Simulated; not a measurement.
# Hg4Co4Ba2, PBE: a self-consistent calculation at fixed positions

Program: an electronic-structure code (development build), plane waves with its own PAW datasets. The cell is a known structure type with other elements put in, then strained and with its atoms displaced. It was generated, and needn't be a real material.

## Input

Lengths are in Å, energies in eV and positions fractional. Keys for the starting density, mixing and convergence are left out.

```yaml
crystal:
  lattice:
    - [4.799999, 0.028415, 0.005414]
    - [0.028415, 4.778472, -0.003039]
    - [0.013112, -0.00736, 11.53192]
  atoms:
    - { symbol: Hg, position: [0.0018, 0.504959, 0.870523] }
    - { symbol: Hg, position: [0.497327, 0.01299, 0.129879] }
    - { symbol: Co, position: [0.99899, 0.993695, 0.00064] }
    - { symbol: Co, position: [0.494585, 0.502662, 0.998876] }
    - { symbol: Co, position: [0.002937, 0.506353, 0.6311] }
    - { symbol: Co, position: [0.49604, 0.006124, 0.366784] }
    - { symbol: Ba, position: [0.01774, 0.501084, 0.253245] }
    - { symbol: Ba, position: [0.493524, 0.008278, 0.744442] }
    - { symbol: Hg, position: [0.003456, 0.996158, 0.494759] }
    - { symbol: Hg, position: [0.486964, 0.496061, 0.493603] }
kpoints:
  mp_grid: { grid: [4, 4, 2], shift: [0.0, 0.0, 0.0] }
magnetization:
  spin_polarized: false
scf:
  occupations: { method: fermi_dirac, width: 0.077 }
  lower_state_search: "off"
hamiltonian:
  pseudopotentials: { kind: paw }
  xc: pbe
basis:
  ecutwfc: 420
```

## Result

- Free energy: -87652.8990 eV per cell, -8765.2899 eV per atom (its zero depends on the PAW datasets)
- Energy extrapolated to zero smearing: -87652.6532 eV per cell
- Valence electrons: 168
- k-points at the start of the run: 20
- Spin: not polarised

Electrons near each atom are the smooth valence density's integral over a sphere (radii in Å: Hg 1.40, Co 1.39, Ba 1.40). The spheres may overlap, only waves up to 11 Å⁻¹ are summed, and the values aren't ionic charges.

| Atom | Electrons |
|---|---|
| Hg 1 | 18.59 |
| Hg 2 | 18.59 |
| Co 3 | 16.09 |
| Co 4 | 16.09 |
| Co 5 | 16.18 |
| Co 6 | 16.23 |
| Ba 7 | 7.35 |
| Ba 8 | 7.34 |
| Hg 9 | 18.55 |
| Hg 10 | 18.56 |

Long-wave Fourier components of the smooth valence density, as its integral over the cell times exp(-iG·r), in electrons:

| h k l | d, Å | Re | Im |
|---|---|---|---|
| 0 0 1 | 11.532 | -1.78 | -1.55 |
| 0 0 2 | 5.766 | 46.8 | 2.40 |
| 1 0 0 | 4.800 | 0.03 | -4.18 |
| 0 1 0 | 4.778 | -0.07 | -0.26 |
| 1 0 1 | 4.435 | -0.68 | 34.7 |
| 1 0 -1 | 4.428 | 0.53 | -31.9 |
| 0 1 -1 | 4.416 | 1.81 | 33.6 |
| 0 1 1 | 4.412 | -1.84 | -33.0 |
| 0 0 3 | 3.844 | -1.01 | -2.57 |
| 1 0 2 | 3.693 | 0.66 | 0.31 |
| 1 0 -2 | 3.685 | 0.38 | -2.45 |
| 0 1 -2 | 3.681 | 0.14 | 3.40 |
| 0 1 2 | 3.677 | -0.96 | -1.31 |
| 1 1 0 | 3.407 | -8.37 | 5.34 |

This state isn't known to be the ground state.
